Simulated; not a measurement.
# Si4Cm2, PBE: a self-consistent calculation at fixed positions

Program: an electronic-structure code (development build), plane waves with its own PAW datasets. The cell is a crystal's, with a point defect. It was generated, and needn't be a real material.

## Input

Lengths are in Å, energies in eV and positions fractional. Keys for the starting density, mixing and convergence are left out.

```yaml
crystal:
  lattice:
    - [-0.000432, 3.947828, -0.003298]
    - [3.951419, -0.000432, -0.000172]
    - [1.97579, 1.979407, -6.814253]
  atoms:
    - { symbol: Si, position: [0.990612, 0.98396, 0.004431] }
    - { symbol: Cm, position: [0.74043, 0.233889, 0.509654] }
    - { symbol: Si, position: [0.439236, 0.405277, 0.157085] }
    - { symbol: Si, position: [0.18159, 0.670632, 0.669386] }
    - { symbol: Cm, position: [0.310153, 0.854044, 0.327544] }
    - { symbol: Si, position: [0.583504, 0.547827, 0.833706] }
kpoints:
  mp_grid: { grid: [5, 5, 3], shift: [0.0, 0.5, 0.5] }
magnetization:
  spin_polarized: false
scf:
  occupations: { method: fermi_dirac }
  lower_state_search: "off"
hamiltonian:
  pseudopotentials: { kind: paw }
  xc: pbe
basis:
  ecutwfc: 420
```

## Result

- Free energy: -34921.3991 eV per cell, -5820.2332 eV per atom (its zero depends on the PAW datasets)
- Energy extrapolated to zero smearing: -34921.0188 eV per cell
- Valence electrons: 52
- k-points at the start of the run: 38
- Spin: not polarised

Electrons near each atom are the smooth valence density's integral over a sphere (radii in Å: Si 1.40, Cm 1.40). The spheres may overlap, only waves up to 11 Å⁻¹ are summed, and the values aren't ionic charges.

| Atom | Electrons |
|---|---|
| Si 1 | 2.97 |
| Cm 2 | 15.73 |
| Si 3 | 4.32 |
| Si 4 | 3.97 |
| Cm 5 | 16.42 |
| Si 6 | 3.73 |

Long-wave Fourier components of the smooth valence density, as its integral over the cell times exp(-iG·r), in electrons:

| h k l | d, Å | Re | Im |
|---|---|---|---|
| 0 0 1 | 6.812 | -18.1 | -10.2 |
| 0 1 1 | 3.795 | 2.17 | -0.96 |
| 0 1 0 | 3.795 | 6.09 | -1.08 |
| 1 0 1 | 3.794 | -8.04 | -1.01 |
| 1 0 0 | 3.790 | -5.95 | -0.71 |
| 0 0 2 | 3.406 | 3.98 | 6.16 |
| 1 0 2 | 2.982 | 9.90 | 11.7 |
| 0 1 2 | 2.981 | -7.55 | -8.88 |
| 0 1 -1 | 2.981 | -9.00 | 11.1 |
| 1 0 -1 | 2.977 | 10.4 | -8.21 |
| 1 -1 0 | 2.793 | -15.7 | -2.43 |
| 1 1 1 | 2.792 | -16.0 | -0.88 |
| 1 -1 1 | 2.585 | 11.2 | 6.27 |
| 1 1 2 | 2.585 | 12.8 | 7.12 |

This state isn't known to be the ground state.
